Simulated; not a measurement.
# InF3, PBE0: a self-consistent calculation at fixed positions

Program: an electronic-structure code (development build), plane waves with its own PAW datasets. The system is an isolated atom, molecule or cluster in a periodic box.

## Input

Lengths are in Å, energies in eV and positions fractional. Keys for the starting density, mixing and convergence are left out.

```yaml
crystal:
  lattice:
    - [12.066033, 0.0, 0.0]
    - [0.0, 13.872909, 0.0]
    - [0.0, 0.0, 13.500922]
  atoms:
    - { symbol: In, position: [0.450993862, 0.478149653, 0.544771912] }
    - { symbol: F, position: [0.451143216, 0.458186995, 0.403061889] }
    - { symbol: F, position: [0.535782208, 0.607745804, 0.561937388] }
    - { symbol: F, position: [0.549006138, 0.392254196, 0.596938111] }
kpoints:
  mp_grid: { grid: [1, 1, 1], shift: [0, 0, 0] }
magnetization:
  spin_polarized: false
scf:
  occupations: { method: cold, width: 0.0451 }
hamiltonian:
  pseudopotentials: { kind: paw }
  xc: pbe0
basis:
  ecutwfc: 420
```

## Result

- Free energy: -8023.5223 eV per cell, -2005.8806 eV per atom (its zero depends on the PAW datasets)
- Valence electrons: 34
- k-points at the start of the run: 1
- Spin: not polarised

Electrons near each atom are the smooth valence density's integral over a sphere (radii in Å: In 1.40, F 0.96). The spheres may overlap, only waves up to 11 Å⁻¹ are summed, and the values aren't ionic charges.

| Atom | Electrons |
|---|---|
| In 1 | 11.78 |
| F 2 | 6.70 |
| F 3 | 6.65 |
| F 4 | 6.76 |

Long-wave Fourier components of the smooth valence density, as its integral over the cell times exp(-iG·r), in electrons:

| h k l | d, Å | Re | Im |
|---|---|---|---|
| 0 1 0 | 13.873 | -29.8 | -3.42 |
| 0 0 1 | 13.501 | -29.7 | 5.91 |
| 1 0 0 | 12.066 | -31.8 | -1.76 |
| 0 1 1 | 9.675 | 26.3 | -1.91 |
| 0 1 -1 | 9.675 | 25.9 | 6.89 |
| 1 1 0 | 9.104 | 27.2 | 5.52 |
| 1 -1 0 | 9.104 | 28.5 | -0.66 |
| 1 0 1 | 8.997 | 25.6 | -3.88 |
| 1 0 -1 | 8.997 | 30.1 | 7.29 |
| 1 1 1 | 7.548 | -22.2 | 0.25 |
| 1 1 -1 | 7.548 | -25.3 | -9.24 |
| 1 -1 1 | 7.548 | -23.2 | 3.52 |
| 1 -1 -1 | 7.548 | -27.0 | -3.60 |
| 0 2 0 | 6.936 | 19.3 | 6.33 |

This state isn't known to be the ground state.
